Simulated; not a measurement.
# Zr, r2SCAN: a self-consistent calculation at fixed positions

Program: an electronic-structure code (development build), plane waves with its own PAW datasets. The system is an isolated atom, molecule or cluster in a periodic box.

## Input

Lengths are in Å, energies in eV and positions fractional. Keys for the starting density, mixing and convergence are left out.

```yaml
crystal:
  lattice:
    - [8.424456, 0.0, 0.0]
    - [0.0, 8.776295, 0.0]
    - [0.0, 0.0, 8.681185]
  atoms:
    - { symbol: Zr, position: [0.5, 0.5, 0.5], spin: 2.0 }
kpoints:
  mp_grid: { grid: [1, 1, 1], shift: [0.0, 0.0, 0.0] }
magnetization:
  spin_polarized: true
scf:
  occupations: { method: fermi_dirac }
hamiltonian:
  pseudopotentials: { kind: paw }
  xc: r2scan
basis:
  ecutwfc: 500
```

## Result

- Free energy: -4189.4135 eV per cell, -4189.4135 eV per atom (its zero depends on the PAW datasets)
- Energy extrapolated to zero smearing: -4189.4119 eV per cell
- Valence electrons: 12
- k-points at the start of the run: 1 (the crystal's symmetry wasn't imposed)
- Spin: collinear
- Total spin moment of the cell: about 4.0 μB

Electrons near each atom are the smooth valence density's integral over a sphere (radii in Å: Zr 1.40). The spheres may overlap, only waves up to 11 Å⁻¹ are summed, and the values aren't ionic charges. The spin moments are the program's own, from other spheres that don't overlap.

| Atom | Electrons | Spin moment, μB |
|---|---|---|
| Zr 1 | 9.99 | 3.95 |

Long-wave Fourier components of the smooth valence density, as its integral over the cell times exp(-iG·r), in electrons:

| h k l | d, Å | Re | Im |
|---|---|---|---|
| 0 1 0 | 8.776 | -10.8 | 0.00 |
| 0 0 1 | 8.681 | -10.8 | 0.00 |
| 1 0 0 | 8.425 | -10.7 | 0.00 |
| 0 1 1 | 6.172 | 9.81 | 0.00 |
| 0 1 -1 | 6.172 | 9.79 | 0.00 |
| 1 1 0 | 6.078 | 9.75 | 0.00 |
| 1 -1 0 | 6.078 | 9.73 | 0.00 |
| 1 0 1 | 6.046 | 9.71 | 0.00 |
| 1 0 -1 | 6.046 | 9.73 | 0.00 |
| 1 1 1 | 4.979 | -8.90 | 0.00 |
| 1 1 -1 | 4.979 | -8.89 | 0.00 |
| 1 -1 1 | 4.979 | -8.96 | 0.00 |
| 1 -1 -1 | 4.979 | -8.90 | 0.00 |
| 0 2 0 | 4.388 | 8.36 | 0.00 |

This state isn't known to be the ground state.
